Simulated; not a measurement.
# Sc8Pt4, RPBE: a self-consistent calculation at fixed positions

Program: an electronic-structure code (development build), plane waves with its own PAW datasets. The cell is disordered. It was generated, and needn't be a real material.

## Input

Lengths are in Å, energies in eV and positions fractional. Keys for the starting density, mixing and convergence are left out.

```yaml
crystal:
  lattice:
    - [6.018019, 0.236854, -0.018548]
    - [-0.166977, 6.932243, 0.29866]
    - [-1.74015, 1.416012, 6.214117]
  atoms:
    - { symbol: Sc, position: [0.498482, 0.049927, 0.2663] }
    - { symbol: Sc, position: [0.251764, 0.536807, 0.190405] }
    - { symbol: Sc, position: [0.049656, 0.90279, 0.233173] }
    - { symbol: Sc, position: [0.156305, 0.18252, 0.49816] }
    - { symbol: Sc, position: [0.013217, 0.441849, 0.793486] }
    - { symbol: Sc, position: [0.437451, 0.47606, 0.66012] }
    - { symbol: Sc, position: [0.528675, 0.864567, 0.728294] }
    - { symbol: Sc, position: [0.71235, 0.644814, 0.364755] }
    - { symbol: Pt, position: [0.695007, 0.142487, 0.932579] }
    - { symbol: Pt, position: [0.118447, 0.880771, 0.845726] }
    - { symbol: Pt, position: [0.805107, 0.41338, 0.119018] }
    - { symbol: Pt, position: [0.728642, 0.241915, 0.548258] }
kpoints:
  mp_grid: { grid: [3, 3, 3], shift: [0.5, 0.0, 0.0] }
magnetization:
  spin_polarized: false
scf:
  occupations: { method: gaussian, width: 0.0813 }
  lower_state_search: "off"
hamiltonian:
  pseudopotentials: { kind: paw }
  xc: rpbe
basis:
  ecutwfc: 420
```

## Result

- Free energy: -67270.9736 eV per cell, -5605.9145 eV per atom (its zero depends on the PAW datasets)
- Energy extrapolated to zero smearing: -67270.9503 eV per cell
- Valence electrons: 160
- k-points at the start of the run: 14
- Spin: not polarised

Electrons near each atom are the smooth valence density's integral over a sphere (radii in Å: Sc 1.40, Pt 1.40). The spheres may overlap, only waves up to 11 Å⁻¹ are summed, and the values aren't ionic charges.

| Atom | Electrons |
|---|---|
| Sc 1 | 9.61 |
| Sc 2 | 9.63 |
| Sc 3 | 9.62 |
| Sc 4 | 9.70 |
| Sc 5 | 9.60 |
| Sc 6 | 9.71 |
| Sc 7 | 9.53 |
| Sc 8 | 9.68 |
| Pt 9 | 17.21 |
| Pt 10 | 16.86 |
| Pt 11 | 17.03 |
| Pt 12 | 17.16 |

Long-wave Fourier components of the smooth valence density, as its integral over the cell times exp(-iG·r), in electrons:

| h k l | d, Å | Re | Im |
|---|---|---|---|
| 0 1 0 | 6.674 | 2.53 | -20.2 |
| 0 0 1 | 6.139 | 4.00 | 5.22 |
| 1 0 0 | 5.797 | 3.47 | 20.8 |
| 0 1 1 | 5.300 | 5.59 | 16.8 |
| 1 0 -1 | 4.935 | 8.20 | 4.85 |
| 1 1 0 | 4.581 | 23.8 | -2.98 |
| 1 -1 -1 | 4.276 | -12.0 | 0.11 |
| 1 -1 0 | 4.197 | -29.4 | -10.1 |
| 0 1 -1 | 4.005 | 0.71 | -1.33 |
| 1 0 1 | 3.739 | 15.9 | 0.88 |
| 1 1 -1 | 3.718 | 11.6 | -0.73 |
| 1 1 1 | 3.627 | 3.77 | 19.1 |
| 0 2 1 | 3.341 | 3.08 | 3.29 |
| 0 2 0 | 3.337 | 10.6 | 10.6 |

This state isn't known to be the ground state.
